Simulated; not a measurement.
# ZnSc, PBE +U with spin-orbit coupling: a self-consistent calculation at fixed positions

Program: an electronic-structure code (development build), plane waves with its own PAW datasets. The cell is a known structure type with other elements put in, at an estimated volume. It was generated, and needn't be a real material.

## Input

Lengths are in Å, energies in eV and positions fractional. Keys for the starting density, mixing and convergence are left out.

```yaml
crystal:
  lattice:
    - [3.471348, 0.0, 0.0]
    - [0.0, 3.471348, 0.0]
    - [0.0, 0.0, 3.471348]
  atoms:
    - { symbol: Zn, position: [0.0, 0.0, 0.0] }
    - { symbol: Sc, position: [0.5, 0.5, 0.5] }
kpoints:
  mp_grid: { grid: [5, 5, 5], shift: [0.0, 0.0, 0.0] }
magnetization:
  noncollinear: true
  spin_orbit: true
scf:
  occupations: { method: fermi_dirac }
hamiltonian:
  pseudopotentials: { kind: paw_fr }
  xc: pbe
  hubbard:
    projectors: all-electron-ortho-atomic
    sites: [{ species: Zn, l: d, u_eff: 3.84 }]
basis:
  ecutwfc: 420
```

## Result

- Free energy: -5455.5846 eV per cell, -2727.7923 eV per atom (its zero depends on the PAW datasets)
- Energy extrapolated to zero smearing: -5455.5483 eV per cell
- Valence electrons: 23
- k-points at the start of the run: 10
- Spin: spinor wavefunctions, with every site's spin moment under 0.01 μB

Electrons near each atom are the smooth valence density's integral over a sphere (radii in Å: Zn 1.40, Sc 1.40). The spheres may overlap, only waves up to 11 Å⁻¹ are summed, and the values aren't ionic charges.

| Atom | Electrons |
|---|---|
| Zn 1 | 11.18 |
| Sc 2 | 9.37 |

Eigenvalues of the Hubbard occupation matrices (spin and orbital together):

- Zn 1 3d: 0.99 0.99 0.99 0.99 0.99 0.99 1.00 1.00 1.00 1.00

Long-wave Fourier components of the smooth valence density, as its integral over the cell times exp(-iG·r), in electrons:

| h k l | d, Å | Re | Im |
|---|---|---|---|
| 0 0 1 | 3.471 | 2.10 | 0.00 |
| 0 1 0 | 3.471 | 2.10 | 0.00 |
| 1 0 0 | 3.471 | 2.10 | 0.00 |
| 0 1 1 | 2.455 | 12.6 | 0.00 |
| 0 1 -1 | 2.455 | 12.6 | 0.00 |
| 1 0 1 | 2.455 | 12.6 | 0.00 |
| 1 0 -1 | 2.455 | 12.6 | 0.00 |
| 1 1 0 | 2.455 | 12.6 | 0.00 |
| 1 -1 0 | 2.455 | 12.6 | 0.00 |
| 1 1 1 | 2.004 | 2.19 | 0.00 |
| 1 1 -1 | 2.004 | 2.19 | 0.00 |
| 1 -1 1 | 2.004 | 2.19 | 0.00 |
| 1 -1 -1 | 2.004 | 2.19 | 0.00 |
| 0 0 2 | 1.736 | 8.94 | 0.00 |

This state isn't known to be the ground state.
